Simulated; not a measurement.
# F3MoLi4Ge2Au2, PBE: a self-consistent calculation at fixed positions

Program: an electronic-structure code (development build), plane waves with its own PAW datasets. The cell is a stack of two films. It was generated, and needn't be a real material.

## Input

Lengths are in Å, energies in eV and positions fractional. Keys for the starting density, mixing and convergence are left out.

```yaml
crystal:
  lattice:
    - [5.858588, -0.044333, 0.048117]
    - [-0.031348, 4.055914, 0.015191]
    - [0.065988, 0.029462, 7.824835]
  atoms:
    - { symbol: F, position: [0.571722, 0.448062, 0.241565] }
    - { symbol: F, position: [0.843165, 0.979178, 0.056875] }
    - { symbol: F, position: [0.075488, 0.472896, 0.217916] }
    - { symbol: Mo, position: [0.840285, 0.451606, 0.076901] }
    - { symbol: Li, position: [0.477326, 0.843833, 0.464436] }
    - { symbol: Li, position: [0.992071, 0.332064, 0.778686] }
    - { symbol: Li, position: [0.731627, 0.386136, 0.482428] }
    - { symbol: Li, position: [0.228858, 0.810397, 0.781651] }
    - { symbol: Ge, position: [0.241453, 0.337402, 0.4519] }
    - { symbol: Ge, position: [0.721324, 0.848065, 0.781157] }
    - { symbol: Au, position: [0.996924, 0.828148, 0.473123] }
    - { symbol: Au, position: [0.506763, 0.290892, 0.774323] }
kpoints:
  mp_grid: { grid: [3, 5, 3], shift: [0.0, 0.0, 0.0] }
magnetization:
  spin_polarized: false
scf:
  occupations: { method: fermi_dirac }
  lower_state_search: "off"
hamiltonian:
  pseudopotentials: { kind: paw }
  xc: pbe
basis:
  ecutwfc: 420
```

## Result

- Free energy: -43085.9811 eV per cell, -3590.4984 eV per atom (its zero depends on the PAW datasets)
- Energy extrapolated to zero smearing: -43085.8800 eV per cell
- Valence electrons: 113
- k-points at the start of the run: 23
- Spin: not polarised

Electrons near each atom are the smooth valence density's integral over a sphere (radii in Å: F 0.96, Mo 1.40, Li 1.40, Ge 1.40, Au 1.40). The spheres may overlap, only waves up to 11 Å⁻¹ are summed, and the values aren't ionic charges.

| Atom | Electrons |
|---|---|
| F 1 | 6.69 |
| F 2 | 6.78 |
| F 3 | 6.82 |
| Mo 4 | 13.17 |
| Li 5 | 2.88 |
| Li 6 | 3.03 |
| Li 7 | 3.12 |
| Li 8 | 2.84 |
| Ge 9 | 13.05 |
| Ge 10 | 13.30 |
| Au 11 | 18.02 |
| Au 12 | 18.11 |

Long-wave Fourier components of the smooth valence density, as its integral over the cell times exp(-iG·r), in electrons:

| h k l | d, Å | Re | Im |
|---|---|---|---|
| 0 0 1 | 7.824 | -9.76 | 6.33 |
| 1 0 0 | 5.857 | 8.25 | 15.7 |
| 1 0 1 | 4.727 | -13.8 | 2.70 |
| 1 0 -1 | 4.652 | 0.74 | 43.6 |
| 0 1 0 | 4.056 | -12.0 | -6.25 |
| 0 0 2 | 3.912 | -2.70 | 7.55 |
| 0 1 1 | 3.612 | -3.61 | 10.3 |
| 0 1 -1 | 3.589 | -3.53 | -21.5 |
| 1 -1 0 | 3.359 | 16.2 | -11.9 |
| 1 1 0 | 3.311 | -6.51 | 25.2 |
| 1 0 2 | 3.279 | 37.5 | -14.2 |
| 1 0 -2 | 3.228 | 17.0 | 0.03 |
| 1 -1 1 | 3.090 | -10.1 | 10.2 |
| 1 -1 -1 | 3.083 | -15.1 | -0.67 |

This state isn't known to be the ground state.
